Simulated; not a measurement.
# Ge2O10Li2Ta2, PBE: a self-consistent calculation at fixed positions

Program: an electronic-structure code (development build), plane waves with its own PAW datasets. The cell is strained, with displaced atoms. It was generated, and needn't be a real material.

## Input

Lengths are in Å, energies in eV and positions fractional. Keys for the starting density, mixing and convergence are left out.

```yaml
crystal:
  lattice:
    - [3.674031, 4.120317, 0.080256]
    - [3.768343, -4.208353, 0.019569]
    - [3.545834, -0.09172, -6.594537]
  atoms:
    - { symbol: Ge, position: [0.343765, 0.621808, 0.754102] }
    - { symbol: Ge, position: [0.605513, 0.383086, 0.269163] }
    - { symbol: O, position: [0.685065, 0.679515, 0.673503] }
    - { symbol: O, position: [0.294934, 0.301285, 0.860631] }
    - { symbol: O, position: [0.283839, 0.311143, 0.371138] }
    - { symbol: O, position: [0.696516, 0.682626, 0.183444] }
    - { symbol: O, position: [0.233842, 0.753717, 0.944355] }
    - { symbol: O, position: [0.216067, 0.774804, 0.581149] }
    - { symbol: O, position: [0.731099, 0.215486, 0.063626] }
    - { symbol: O, position: [0.768307, 0.235013, 0.412709] }
    - { symbol: O, position: [0.094962, 0.963125, 0.228562] }
    - { symbol: O, position: [0.910512, 0.089754, 0.741858] }
    - { symbol: Li, position: [0.277201, 0.694953, 0.24931] }
    - { symbol: Li, position: [0.7058, 0.326274, 0.736467] }
    - { symbol: Ta, position: [0.992561, 0.973841, 0.983795] }
    - { symbol: Ta, position: [0.974018, 0.963884, 0.519241] }
kpoints:
  mp_grid: { grid: [4, 4, 3], shift: [0.0, 0.5, 0.5] }
magnetization:
  spin_polarized: false
scf:
  occupations: { method: fermi_dirac, width: 0.0182 }
  lower_state_search: "off"
hamiltonian:
  pseudopotentials: { kind: paw }
  xc: pbe
basis:
  ecutwfc: 420
```

## Result

- Free energy: -34546.6411 eV per cell, -2159.1651 eV per atom (its zero depends on the PAW datasets)
- Energy extrapolated to zero smearing: -34546.6411 eV per cell
- Valence electrons: 120
- k-points at the start of the run: 24
- Spin: not polarised

Electrons near each atom are the smooth valence density's integral over a sphere (radii in Å: Ge 1.40, O 0.95, Li 1.40, Ta 1.40). The spheres may overlap, only waves up to 11 Å⁻¹ are summed, and the values aren't ionic charges.

| Atom | Electrons |
|---|---|
| Ge 1 | 15.25 |
| Ge 2 | 15.80 |
| O 3 | 5.87 |
| O 4 | 5.83 |
| O 5 | 5.84 |
| O 6 | 5.99 |
| O 7 | 5.79 |
| O 8 | 5.90 |
| O 9 | 5.59 |
| O 10 | 5.82 |
| O 11 | 5.71 |
| O 12 | 5.84 |
| Li 13 | 3.12 |
| Li 14 | 3.41 |
| Ta 15 | 11.58 |
| Ta 16 | 11.76 |

Long-wave Fourier components of the smooth valence density, as its integral over the cell times exp(-iG·r), in electrons:

| h k l | d, Å | Re | Im |
|---|---|---|---|
| 0 0 1 | 6.641 | -0.60 | 1.91 |
| 0 1 0 | 5.207 | 4.31 | 1.84 |
| 1 0 0 | 5.139 | 6.59 | -1.01 |
| 0 1 1 | 5.133 | -14.9 | 2.26 |
| 1 0 1 | 4.998 | 15.9 | 1.77 |
| 1 -1 0 | 4.163 | 19.7 | -1.58 |
| 1 1 1 | 3.718 | -2.30 | 2.14 |
| 1 -1 -1 | 3.551 | 22.3 | 2.59 |
| 1 0 -1 | 3.513 | -14.2 | -6.37 |
| 0 1 -1 | 3.510 | 16.6 | 0.25 |
| 1 -1 1 | 3.504 | -24.9 | -1.65 |
| 0 1 2 | 3.443 | 44.8 | -5.16 |
| 1 0 2 | 3.380 | 36.8 | -4.27 |
| 0 0 2 | 3.321 | -14.5 | 2.39 |

This state isn't known to be the ground state.
